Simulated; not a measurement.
# SnI4, HSE06 with spin-orbit coupling: a self-consistent calculation at fixed positions

Program: an electronic-structure code (development build), plane waves with its own PAW datasets. The cell is strained, with displaced atoms. It was generated, and needn't be a real material.

## Input

Lengths are in Å, energies in eV and positions fractional. Keys for the starting density, mixing and convergence are left out.

```yaml
crystal:
  lattice:
    - [5.936105, 0.035299, -0.097363]
    - [0.035299, 6.180737, -0.027217]
    - [-0.097363, -0.027217, 6.384522]
  atoms:
    - { symbol: Sn, position: [0.00234, 0.011476, 0.999559] }
    - { symbol: I, position: [0.212905, 0.264575, 0.237054] }
    - { symbol: I, position: [0.736217, 0.77536, 0.255069] }
    - { symbol: I, position: [0.22097, 0.763091, 0.742638] }
    - { symbol: I, position: [0.725035, 0.272244, 0.763979] }
kpoints:
  mp_grid: { grid: [2, 2, 2], shift: [0, 0, 0] }
magnetization:
  noncollinear: true
  spin_orbit: true
scf:
  occupations: { method: fermi_dirac }
hamiltonian:
  pseudopotentials: { kind: paw_fr }
  xc: hse06
basis:
  ecutwfc: 420
```

## Result

The hybrid ran on the mesh above. Its free energy and density were then corrected to a 3×3×3 mesh, by adding the change that a PBE run showed between the two meshes.

- Free energy: -36089.6601 eV per cell, -7217.9320 eV per atom (its zero depends on the PAW datasets)
- Valence electrons: 82
- k-points at the start of the run: 8
- Spin: spinor wavefunctions, with every site's spin moment under 0.01 μB

Electrons near each atom are the smooth valence density's integral over a sphere (radii in Å: Sn 1.40, I 1.40). The spheres may overlap, only waves up to 11 Å⁻¹ are summed, and the values aren't ionic charges.

| Atom | Electrons |
|---|---|
| Sn 1 | 12.31 |
| I 2 | 15.18 |
| I 3 | 15.09 |
| I 4 | 15.12 |
| I 5 | 15.10 |

Long-wave Fourier components of the smooth valence density, as its integral over the cell times exp(-iG·r), in electrons:

| h k l | d, Å | Re | Im |
|---|---|---|---|
| 0 0 1 | 6.382 | 13.4 | 0.02 |
| 0 1 0 | 6.180 | 12.0 | -0.92 |
| 1 0 0 | 5.934 | 14.2 | 0.38 |
| 0 1 -1 | 4.458 | 9.93 | -2.33 |
| 0 1 1 | 4.421 | 9.54 | -5.52 |
| 1 0 -1 | 4.416 | 9.80 | 1.60 |
| 1 1 0 | 4.305 | 10.1 | -0.28 |
| 1 0 1 | 4.279 | 10.3 | -1.41 |
| 1 -1 0 | 4.256 | 9.89 | 0.62 |
| 1 1 -1 | 3.617 | 11.3 | -47.4 |
| 1 -1 -1 | 3.569 | -3.56 | 44.9 |
| 1 1 1 | 3.522 | 6.89 | 44.6 |
| 1 -1 1 | 3.514 | 21.9 | -43.2 |
| 0 0 2 | 3.191 | -33.7 | -0.14 |

This state isn't known to be the ground state.
